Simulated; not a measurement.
# O6Cu2Ge2, HSE06: a self-consistent calculation at fixed positions

Program: an electronic-structure code (development build), plane waves with its own PAW datasets. The cell is strained, with displaced atoms. It was generated, and needn't be a real material.

## Input

Lengths are in Å, energies in eV and positions fractional. Keys for the starting density, mixing and convergence are left out.

```yaml
crystal:
  lattice:
    - [4.750206, 0.018601, -0.012601]
    - [0.031092, 7.991618, -0.001571]
    - [-0.007775, -0.00058, 2.977742]
  atoms:
    - { symbol: O, position: [0.214521, 0.075097, 0.483453] }
    - { symbol: O, position: [0.716995, 0.939114, 0.51426] }
    - { symbol: O, position: [0.246083, 0.426237, 0.488098] }
    - { symbol: O, position: [0.766477, 0.562895, 0.507492] }
    - { symbol: Cu, position: [0.522504, 0.966526, 0.936974] }
    - { symbol: Cu, position: [0.517409, 0.490881, 0.979141] }
    - { symbol: Ge, position: [0.055363, 0.262979, 0.502812] }
    - { symbol: Ge, position: [0.963758, 0.729508, 0.490427] }
    - { symbol: O, position: [0.864642, 0.254956, 0.028026] }
    - { symbol: O, position: [0.132608, 0.741972, 0.99029] }
kpoints:
  mp_grid: { grid: [2, 1, 4], shift: [0, 0, 0] }
magnetization:
  spin_polarized: false
scf:
  occupations: { method: fermi_dirac }
hamiltonian:
  pseudopotentials: { kind: paw }
  xc: hse06
basis:
  ecutwfc: 420
```

## Result

The hybrid ran on the mesh above. Its free energy and density were then corrected to a 4×3×6 mesh, by adding the change that a PBE run showed between the two meshes.

- Free energy: -25235.5876 eV per cell, -2523.5588 eV per atom (its zero depends on the PAW datasets)
- Valence electrons: 102
- k-points at the start of the run: 6
- Spin: not polarised

Electrons near each atom are the smooth valence density's integral over a sphere (radii in Å: O 0.95, Cu 1.40, Ge 1.40). The spheres may overlap, only waves up to 11 Å⁻¹ are summed, and the values aren't ionic charges.

| Atom | Electrons |
|---|---|
| O 1 | 5.78 |
| O 2 | 5.86 |
| O 3 | 5.93 |
| O 4 | 5.89 |
| Cu 5 | 19.54 |
| Cu 6 | 18.73 |
| Ge 7 | 15.96 |
| Ge 8 | 15.25 |
| O 9 | 5.90 |
| O 10 | 5.95 |

Long-wave Fourier components of the smooth valence density, as the integral over the cell of the density times exp(-iG·r), in electrons:

| h k l | d, Å | Re | Im |
|---|---|---|---|
| 0 1 0 | 7.991 | -3.53 | 1.71 |
| 1 0 0 | 4.750 | -3.19 | 2.89 |
| 1 1 0 | 4.097 | -9.93 | -2.32 |
| 1 -1 0 | 4.069 | 4.77 | 3.41 |
| 0 2 0 | 3.996 | 12.8 | 6.94 |
| 1 2 0 | 3.070 | -51.5 | -4.81 |
| 1 -2 0 | 3.046 | -50.7 | 15.8 |
| 0 0 1 | 2.978 | -0.13 | 6.35 |
| 0 1 -1 | 2.791 | 2.25 | -0.92 |
| 0 1 1 | 2.790 | -1.66 | 6.24 |
| 0 3 0 | 2.664 | 4.01 | 5.55 |
| 1 0 -1 | 2.529 | -35.8 | 11.9 |
| 1 0 1 | 2.517 | -38.2 | -3.41 |
| 1 1 -1 | 2.414 | 19.5 | 2.48 |

This state isn't known to be the ground state.
